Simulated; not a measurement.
# Mo3Pt, PBE: a self-consistent calculation at fixed positions

Program: an electronic-structure code (development build), plane waves with its own PAW datasets. The cell is a known structure type with other elements put in, at an estimated volume. It was generated, and needn't be a real material.

## Input

Lengths are in Å, energies in eV and positions fractional. Keys for the starting density, mixing and convergence are left out.

```yaml
crystal:
  lattice:
    - [3.6705366, 0.0, 0.0]
    - [0.0, 3.6705366, 0.0]
    - [0.0, 0.0, 3.6705366]
  atoms:
    - { symbol: Mo, position: [0.0, 0.5, 0.5] }
    - { symbol: Mo, position: [0.5, 0.0, 0.5] }
    - { symbol: Mo, position: [0.5, 0.5, 0.0] }
    - { symbol: Pt, position: [0.0, 0.0, 0.0] }
kpoints:
  mp_grid: { grid: [5, 5, 5], shift: [0.0, 0.0, 0.0] }
magnetization:
  spin_polarized: false
scf:
  occupations: { method: fermi_dirac }
hamiltonian:
  pseudopotentials: { kind: paw }
  xc: pbe
basis:
  ecutwfc: 420
```

## Result

- Free energy: -27388.2240 eV per cell, -6847.0560 eV per atom (its zero depends on the PAW datasets)
- Energy extrapolated to zero smearing: -27388.1884 eV per cell
- Valence electrons: 60
- k-points at the start of the run: 10
- Spin: not polarised

Electrons near each atom are the smooth valence density's integral over a sphere (radii in Å: Mo 1.40, Pt 1.40). The spheres may overlap, only waves up to 11 Å⁻¹ are summed, and the values aren't ionic charges.

| Atom | Electrons |
|---|---|
| Mo 1 | 13.66 |
| Mo 2 | 13.66 |
| Mo 3 | 13.66 |
| Pt 4 | 17.99 |

Long-wave Fourier components of the smooth valence density, as its integral over the cell times exp(-iG·r), in electrons:

| h k l | d, Å | Re | Im |
|---|---|---|---|
| 0 0 1 | 3.671 | 3.35 | 0.00 |
| 0 1 0 | 3.671 | 3.35 | 0.00 |
| 1 0 0 | 3.671 | 3.35 | 0.00 |
| 0 1 1 | 2.595 | 2.75 | 0.00 |
| 0 1 -1 | 2.595 | 2.75 | 0.00 |
| 1 0 1 | 2.595 | 2.75 | 0.00 |
| 1 0 -1 | 2.595 | 2.75 | 0.00 |
| 1 1 0 | 2.595 | 2.75 | 0.00 |
| 1 -1 0 | 2.595 | 2.75 | 0.00 |
| 1 1 1 | 2.119 | 21.5 | 0.00 |
| 1 1 -1 | 2.119 | 21.5 | 0.00 |
| 1 -1 1 | 2.119 | 21.5 | 0.00 |
| 1 -1 -1 | 2.119 | 21.5 | 0.00 |
| 0 0 2 | 1.835 | 16.3 | 0.00 |

This state isn't known to be the ground state.
